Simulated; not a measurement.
# Sr2MoAgO6, PBE: a self-consistent calculation at fixed positions

Program: an electronic-structure code (development build), plane waves with its own PAW datasets. The cell is a known structure type with other elements put in, then strained and with its atoms displaced. It was generated, and needn't be a real material.

## Input

Lengths are in Å, energies in eV and positions fractional. Keys for the starting density, mixing and convergence are left out.

```yaml
crystal:
  lattice:
    - [0.020773, 5.650013, 0.030004]
    - [5.637231, 0.020773, -0.035284]
    - [2.854036, 2.814106, -3.970542]
  atoms:
    - { symbol: Sr, position: [0.721138, 0.22596, 0.537643] }
    - { symbol: Sr, position: [0.271079, 0.752955, 0.514563] }
    - { symbol: Mo, position: [0.477499, 0.500519, 0.998768] }
    - { symbol: Ag, position: [0.017315, 0.020742, 0.984859] }
    - { symbol: O, position: [0.261174, 0.257487, 0.536213] }
    - { symbol: O, position: [0.762841, 0.772479, 0.470548] }
    - { symbol: O, position: [0.212824, 0.234015, 0.00516] }
    - { symbol: O, position: [0.253327, 0.724203, 0.032249] }
    - { symbol: O, position: [0.757388, 0.754419, 0.978299] }
    - { symbol: O, position: [0.754831, 0.243907, 0.005932] }
kpoints:
  mp_grid: { grid: [4, 4, 5], shift: [0.5, 0.0, 0.0] }
magnetization:
  spin_polarized: false
scf:
  occupations: { method: fermi_dirac }
  lower_state_search: "off"
hamiltonian:
  pseudopotentials: { kind: paw }
  xc: pbe
basis:
  ecutwfc: 420
```

## Result

- Free energy: -23038.6937 eV per cell, -2303.8694 eV per atom (its zero depends on the PAW datasets)
- Energy extrapolated to zero smearing: -23038.6149 eV per cell
- Valence electrons: 89
- k-points at the start of the run: 40
- Spin: not polarised

Electrons near each atom are the smooth valence density's integral over a sphere (radii in Å: Sr 1.40, Mo 1.40, Ag 1.40, O 0.95). The spheres may overlap, only waves up to 11 Å⁻¹ are summed, and the values aren't ionic charges.

| Atom | Electrons |
|---|---|
| Sr 1 | 8.04 |
| Sr 2 | 8.04 |
| Mo 3 | 13.13 |
| Ag 4 | 19.83 |
| O 5 | 5.79 |
| O 6 | 5.70 |
| O 7 | 5.85 |
| O 8 | 5.78 |
| O 9 | 5.65 |
| O 10 | 5.70 |

Long-wave Fourier components of the smooth valence density, as its integral over the cell times exp(-iG·r), in electrons:

| h k l | d, Å | Re | Im |
|---|---|---|---|
| 1 0 0 | 4.626 | 4.62 | -2.91 |
| 0 1 1 | 4.623 | 6.67 | -0.82 |
| 1 0 1 | 4.579 | 8.33 | -1.76 |
| 0 1 0 | 4.568 | 6.70 | -2.00 |
| 1 1 1 | 4.005 | 22.1 | -4.09 |
| 1 -1 0 | 3.975 | 22.3 | 4.25 |
| 0 0 1 | 3.967 | 22.3 | 3.00 |
| 1 -1 -1 | 2.832 | 18.7 | 0.87 |
| 2 0 1 | 2.825 | 18.4 | -2.38 |
| 1 1 2 | 2.821 | 19.3 | -3.19 |
| 0 2 1 | 2.818 | 18.5 | -5.75 |
| 1 1 0 | 2.817 | 18.5 | -0.03 |
| 1 -1 1 | 2.785 | 18.8 | 3.73 |
| 2 1 1 | 2.416 | 3.60 | -4.63 |

This state isn't known to be the ground state.
